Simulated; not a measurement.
# N4C6Cd, a composed functional: a self-consistent calculation at fixed positions

Program: an electronic-structure code (development build), plane waves with its own PAW datasets. The system is an isolated atom, molecule or cluster in a periodic box.

## Input

Lengths are in Å, energies in eV and positions fractional. Keys for the starting density, mixing and convergence are left out.

```yaml
crystal:
  lattice:
    - [14.2253, 0.0, 0.0]
    - [0.0, 13.666926, 0.0]
    - [0.0, 0.0, 15.189386]
  atoms:
    - { symbol: "N", position: [0.541003433, 0.597694058, 0.631868519] }
    - { symbol: C, position: [0.49755296, 0.524365304, 0.637042009] }
    - { symbol: C, position: [0.453598001, 0.437368691, 0.646649041] }
    - { symbol: C, position: [0.487934251, 0.361346609, 0.689860989] }
    - { symbol: "N", position: [0.520734925, 0.301217361, 0.728974205] }
    - { symbol: C, position: [0.363481508, 0.425296077, 0.608867622] }
    - { symbol: "N", position: [0.289393925, 0.415625541, 0.579664407] }
    - { symbol: Cd, position: [0.640747009, 0.694104393, 0.568847743] }
    - { symbol: "N", position: [0.680470837, 0.68810989, 0.434478382] }
    - { symbol: C, position: [0.692421839, 0.694632697, 0.357891795] }
    - { symbol: C, position: [0.710606075, 0.698782639, 0.271025795] }
kpoints:
  mp_grid: { grid: [1, 1, 1], shift: [0.0, 0.0, 0.0] }
magnetization:
  spin_polarized: false
scf:
  occupations: { method: gaussian, width: 0.0895 }
  lower_state_search: "off"
hamiltonian:
  pseudopotentials: { kind: paw }
  xc: { exchange: r2scan, correlation: pbe }
basis:
  ecutwfc: 500
```

## Result

- Free energy: -11303.9714 eV per cell, -1027.6338 eV per atom (its zero depends on the PAW datasets)
- Energy extrapolated to zero smearing: -11303.9697 eV per cell
- Valence electrons: 64
- k-points at the start of the run: 1
- Spin: not polarised

Electrons near each atom are the smooth valence density's integral over a sphere (radii in Å: N 1.02, C 1.06, Cd 1.40). The spheres may overlap, only waves up to 11 Å⁻¹ are summed, and the values aren't ionic charges.

| Atom | Electrons |
|---|---|
| N 1 | 5.36 |
| C 2 | 4.95 |
| C 3 | 5.11 |
| C 4 | 5.33 |
| N 5 | 5.40 |
| C 6 | 5.01 |
| N 7 | 5.29 |
| Cd 8 | 18.57 |
| N 9 | 5.32 |
| C 10 | 5.02 |
| C 11 | 3.71 |

Long-wave Fourier components of the smooth valence density, as its integral over the cell times exp(-iG·r), in electrons:

| h k l | d, Å | Re | Im |
|---|---|---|---|
| 0 0 1 | 15.189 | -42.6 | 22.2 |
| 1 0 0 | 14.225 | -41.6 | 19.4 |
| 0 1 0 | 13.667 | -34.3 | 19.7 |
| 1 0 1 | 10.383 | 32.4 | -35.5 |
| 1 0 -1 | 10.383 | 20.5 | 8.49 |
| 0 1 1 | 10.160 | 32.4 | -35.2 |
| 0 1 -1 | 10.160 | 14.0 | -2.69 |
| 1 1 0 | 9.855 | -5.30 | -10.1 |
| 1 -1 0 | 9.855 | 52.6 | 5.52 |
| 1 1 1 | 8.268 | -2.16 | 26.3 |
| 1 1 -1 | 8.268 | 15.9 | -1.84 |
| 1 -1 1 | 8.268 | -36.6 | 5.02 |
| 1 -1 -1 | 8.268 | -37.7 | -24.3 |
| 0 0 2 | 7.595 | 4.82 | -29.0 |

This state isn't known to be the ground state.
